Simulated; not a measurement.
# SrHfO3, PBEsol: a self-consistent calculation at fixed positions

Program: an electronic-structure code (development build), plane waves with its own PAW datasets. The cell is strained, with displaced atoms. It was generated, and needn't be a real material.

## Input

Lengths are in Å, energies in eV and positions fractional. Keys for the starting density, mixing and convergence are left out.

```yaml
crystal:
  lattice:
    - [4.173954, -0.017058, -0.017814]
    - [-0.017058, 4.200549, 0.02557]
    - [-0.017814, 0.02557, 4.163182]
  atoms:
    - { symbol: Sr, position: [0.999483, 0.01713, 0.000756] }
    - { symbol: Hf, position: [0.514691, 0.485661, 0.486529] }
    - { symbol: O, position: [0.558843, 0.45875, 0.013916] }
    - { symbol: O, position: [0.975763, 0.489879, 0.524274] }
    - { symbol: O, position: [0.486585, 0.027781, 0.51545] }
kpoints:
  mp_grid: { grid: [4, 4, 4], shift: [0.5, 0.0, 0.0] }
magnetization:
  spin_polarized: false
scf:
  occupations: { method: fermi_dirac, width: 0.0748 }
  lower_state_search: "off"
hamiltonian:
  pseudopotentials: { kind: paw }
  xc: pbesol
basis:
  ecutwfc: 420
```

## Result

- Free energy: -20781.3121 eV per cell, -4156.2624 eV per atom (its zero depends on the PAW datasets)
- Energy extrapolated to zero smearing: -20781.3121 eV per cell
- Valence electrons: 54
- k-points at the start of the run: 32
- Spin: not polarised

Electrons near each atom are the smooth valence density's integral over a sphere (radii in Å: Sr 1.40, Hf 1.40, O 0.95). The spheres may overlap, only waves up to 11 Å⁻¹ are summed, and the values aren't ionic charges.

| Atom | Electrons |
|---|---|
| Sr 1 | 7.96 |
| Hf 2 | 24.70 |
| O 3 | 5.72 |
| O 4 | 5.73 |
| O 5 | 5.73 |

Long-wave Fourier components of the smooth valence density, as its integral over the cell times exp(-iG·r), in electrons:

| h k l | d, Å | Re | Im |
|---|---|---|---|
| 0 1 0 | 4.200 | -19.4 | -5.20 |
| 1 0 0 | 4.174 | -19.1 | 4.22 |
| 0 0 1 | 4.163 | -19.4 | -0.90 |
| 0 1 1 | 2.975 | 17.2 | 2.54 |
| 1 -1 0 | 2.973 | 16.3 | -6.89 |
| 1 0 -1 | 2.960 | 17.3 | -2.29 |
| 1 1 0 | 2.949 | 17.3 | -1.57 |
| 0 1 -1 | 2.939 | 17.3 | -0.60 |
| 1 0 1 | 2.935 | 17.6 | 1.81 |
| 1 -1 -1 | 2.436 | -0.31 | 4.63 |
| 1 1 1 | 2.409 | -0.10 | -2.81 |
| 1 1 -1 | 2.403 | -0.20 | 2.25 |
| 1 -1 1 | 2.403 | -0.94 | -0.33 |
| 0 2 0 | 2.100 | 24.3 | 2.62 |

This state isn't known to be the ground state.
